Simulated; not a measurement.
# Tm3SiCu3Ga2, r2SCAN: a self-consistent calculation at fixed positions

Program: an electronic-structure code (development build), plane waves with its own PAW datasets. The cell is a known structure type with other elements put in, at an estimated volume. It was generated, and needn't be a real material.

## Input

Lengths are in Å, energies in eV and positions fractional. Keys for the starting density, mixing and convergence are left out.

```yaml
crystal:
  lattice:
    - [3.44305035, 5.96353368, 0.0]
    - [-3.44305035, 5.96353368, 0.0]
    - [0.0, 0.0, 4.19576363]
  atoms:
    - { symbol: Tm, position: [0.568, 0.432, 0.5] }
    - { symbol: Tm, position: [0.432, 0.0, 0.5] }
    - { symbol: Tm, position: [0.0, 0.568, 0.5] }
    - { symbol: Si, position: [0.0, 0.0, 0.5] }
    - { symbol: Cu, position: [0.242, 0.758, 0.0] }
    - { symbol: Cu, position: [0.758, 0.0, 0.0] }
    - { symbol: Cu, position: [0.0, 0.242, 0.0] }
    - { symbol: Ga, position: [0.3333, 0.3334, 0.0] }
    - { symbol: Ga, position: [0.6667, 0.6666, 0.0] }
kpoints:
  mp_grid: { grid: [3, 3, 4], shift: [0.0, 0.0, 0.5] }
magnetization:
  spin_polarized: true
scf:
  occupations: { method: fermi_dirac }
hamiltonian:
  pseudopotentials: { kind: paw }
  xc: r2scan
basis:
  ecutwfc: 500
```

## Result

- Free energy: -66885.8796 eV per cell, -7431.7644 eV per atom (its zero depends on the PAW datasets)
- Energy extrapolated to zero smearing: -66885.7256 eV per cell
- Valence electrons: 156
- k-points at the start of the run: 18 (the crystal's symmetry wasn't imposed)
- Spin: collinear
- Total spin moment of the cell: about 5.2 μB

Electrons near each atom are the smooth valence density's integral over a sphere (radii in Å: Tm 1.40, Si 1.40, Cu 1.40, Ga 1.40). The spheres may overlap, only waves up to 11 Å⁻¹ are summed, and the values aren't ionic charges. The spin moments are the program's own, from other spheres that don't overlap.

| Atom | Electrons | Spin moment, μB |
|---|---|---|
| Tm 1 | 20.75 | 1.71 |
| Tm 2 | 20.75 | 1.71 |
| Tm 3 | 20.75 | 1.71 |
| Si 4 | 3.18 | -0.01 |
| Cu 5 | 18.41 | 0.00 |
| Cu 6 | 18.41 | 0.00 |
| Cu 7 | 18.41 | 0.00 |
| Ga 8 | 12.26 | 0.01 |
| Ga 9 | 12.26 | 0.01 |

Long-wave Fourier components of the smooth valence density, as its integral over the cell times exp(-iG·r), in electrons:

| h k l | d, Å | Re | Im |
|---|---|---|---|
| 0 1 0 | 5.963 | -6.12 | 0.00 |
| 1 0 0 | 5.963 | -6.10 | 0.00 |
| 1 1 0 | 5.963 | -6.10 | 0.00 |
| 0 0 1 | 4.196 | 13.4 | 0.00 |
| 1 -1 0 | 3.443 | -12.2 | 2.68 |
| 2 1 0 | 3.443 | -12.2 | -2.69 |
| 1 2 0 | 3.443 | -12.2 | 2.68 |
| 0 1 1 | 3.432 | 19.5 | 0.00 |
| 0 1 -1 | 3.432 | 19.5 | 0.00 |
| 1 0 1 | 3.432 | 19.5 | 0.00 |
| 1 0 -1 | 3.432 | 19.5 | 0.00 |
| 1 1 1 | 3.432 | 19.5 | 0.00 |
| 1 1 -1 | 3.432 | 19.5 | 0.00 |
| 0 2 0 | 2.982 | 13.5 | 0.00 |

This state isn't known to be the ground state. An open f shell has many self-consistent states, and a run often ends in a higher one.
